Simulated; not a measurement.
# Tl4Sc2, PBE: a self-consistent calculation at fixed positions

Program: an electronic-structure code (development build), plane waves with its own PAW datasets. The cell is a known structure type with other elements put in, at an estimated volume. It was generated, and needn't be a real material.

## Input

Lengths are in Å, energies in eV and positions fractional. Keys for the starting density, mixing and convergence are left out.

```yaml
crystal:
  lattice:
    - [0.0, 4.366565, 4.366565]
    - [4.366565, 0.0, 4.366565]
    - [4.366565, 4.366565, 0.0]
  atoms:
    - { symbol: Tl, position: [0.625, 0.625, 0.625] }
    - { symbol: Tl, position: [0.125, 0.625, 0.625] }
    - { symbol: Tl, position: [0.625, 0.625, 0.125] }
    - { symbol: Tl, position: [0.625, 0.125, 0.625] }
    - { symbol: Sc, position: [0.0, 0.0, 0.0] }
    - { symbol: Sc, position: [0.25, 0.25, 0.25] }
kpoints:
  mp_grid: { grid: [4, 4, 4], shift: [0.0, 0.0, 0.0] }
magnetization:
  spin_polarized: false
scf:
  occupations: { method: fermi_dirac }
  lower_state_search: "off"
hamiltonian:
  pseudopotentials: { kind: paw }
  xc: pbe
basis:
  ecutwfc: 420
```

## Result

- Free energy: -50047.3793 eV per cell, -8341.2299 eV per atom (its zero depends on the PAW datasets)
- Energy extrapolated to zero smearing: -50047.3045 eV per cell
- Valence electrons: 74
- k-points at the start of the run: 8
- Spin: not polarised

Electrons near each atom are the smooth valence density's integral over a sphere (radii in Å: Tl 1.40, Sc 1.40). The spheres may overlap, only waves up to 11 Å⁻¹ are summed, and the values aren't ionic charges.

| Atom | Electrons |
|---|---|
| Tl 1 | 11.34 |
| Tl 2 | 11.34 |
| Tl 3 | 11.34 |
| Tl 4 | 11.34 |
| Sc 5 | 9.21 |
| Sc 6 | 9.21 |

Long-wave Fourier components of the smooth valence density, as its integral over the cell times exp(-iG·r), in electrons:

| h k l | d, Å | Re | Im |
|---|---|---|---|
| 0 0 1 | 5.042 | -5.76 | 5.76 |
| 0 1 0 | 5.042 | -5.76 | 5.76 |
| 1 0 0 | 5.042 | -5.76 | 5.76 |
| 1 1 1 | 5.042 | -5.76 | -5.76 |
| 0 1 -1 | 3.088 | 12.7 | 0.00 |
| 1 0 -1 | 3.088 | 12.7 | 0.00 |
| 1 1 2 | 3.088 | 12.7 | 0.00 |
| 1 -1 0 | 3.088 | 12.7 | 0.00 |
| 1 2 1 | 3.088 | 12.7 | 0.00 |
| 2 1 1 | 3.088 | 12.7 | 0.00 |
| 0 1 2 | 2.633 | 13.9 | 13.9 |
| 0 2 1 | 2.633 | 13.9 | 13.9 |
| 1 0 2 | 2.633 | 13.9 | 13.9 |
| 1 1 -1 | 2.633 | 13.9 | -13.9 |

This state isn't known to be the ground state.
